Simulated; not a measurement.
# ICs2F6Sb, r2SCAN: a self-consistent calculation at fixed positions

Program: an electronic-structure code (development build), plane waves with its own PAW datasets. The cell is a known structure type with other elements put in, at an estimated volume, with no exact symmetry. It was generated, and needn't be a real material.

## Input

Lengths are in Å, energies in eV and positions fractional. Keys for the starting density, mixing and convergence are left out.

```yaml
crystal:
  lattice:
    - [0.01804812, 4.90655996, 4.93141498]
    - [4.97834527, 0.01894095, 4.93052216]
    - [4.99507154, 4.9223934, 0.00221468]
  atoms:
    - { symbol: I, position: [0.499449, 0.505279, 0.494923] }
    - { symbol: Cs, position: [0.254061, 0.269013, 0.239843] }
    - { symbol: Cs, position: [0.723227, 0.761616, 0.753789] }
    - { symbol: F, position: [0.768035, 0.24147, 0.214503] }
    - { symbol: F, position: [0.248122, 0.781773, 0.22187] }
    - { symbol: F, position: [0.228933, 0.766435, 0.767451] }
    - { symbol: F, position: [0.772578, 0.254711, 0.743521] }
    - { symbol: F, position: [0.246412, 0.22868, 0.763599] }
    - { symbol: F, position: [0.771424, 0.780313, 0.220562] }
    - { symbol: Sb, position: [0.993714, 0.0074, 0.989979] }
kpoints:
  mp_grid: { grid: [3, 3, 3], shift: [0.5, 0.5, 0.0] }
magnetization:
  spin_polarized: false
scf:
  occupations: { method: gaussian, width: 0.0105 }
  lower_state_search: "off"
hamiltonian:
  pseudopotentials: { kind: paw }
  xc: r2scan
basis:
  ecutwfc: 500
```

## Result

- Free energy: -30260.7847 eV per cell, -3026.0785 eV per atom (its zero depends on the PAW datasets)
- Energy extrapolated to zero smearing: -30260.7844 eV per cell
- Valence electrons: 92
- k-points at the start of the run: 14
- Spin: not polarised

Electrons near each atom are the smooth valence density's integral over a sphere (radii in Å: I 1.40, Cs 1.40, F 0.96, Sb 1.40). The spheres may overlap, only waves up to 11 Å⁻¹ are summed, and the values aren't ionic charges.

| Atom | Electrons |
|---|---|
| I 1 | 14.88 |
| Cs 2 | 6.66 |
| Cs 3 | 6.66 |
| F 4 | 6.65 |
| F 5 | 6.63 |
| F 6 | 6.65 |
| F 7 | 6.64 |
| F 8 | 6.65 |
| F 9 | 6.66 |
| Sb 10 | 12.63 |

Long-wave Fourier components of the smooth valence density, as its integral over the cell times exp(-iG·r), in electrons:

| h k l | d, Å | Re | Im |
|---|---|---|---|
| 1 1 1 | 5.716 | 2.63 | 0.55 |
| 0 0 1 | 5.713 | 3.31 | 0.64 |
| 1 0 0 | 5.688 | 0.34 | 0.19 |
| 0 1 0 | 5.687 | 1.89 | -0.28 |
| 0 1 1 | 4.978 | 27.2 | 0.86 |
| 1 1 0 | 4.930 | 27.1 | -1.70 |
| 1 0 1 | 4.905 | 27.0 | 0.83 |
| 1 1 2 | 3.506 | 17.6 | 0.28 |
| 1 2 1 | 3.503 | 17.3 | -2.72 |
| 1 0 -1 | 3.502 | 17.5 | -0.47 |
| 1 -1 0 | 3.482 | 17.0 | 1.21 |
| 2 1 1 | 3.478 | 17.1 | 4.72 |
| 0 1 -1 | 3.476 | 17.6 | -0.19 |
| 1 2 2 | 3.001 | -3.66 | 0.29 |

This state isn't known to be the ground state.
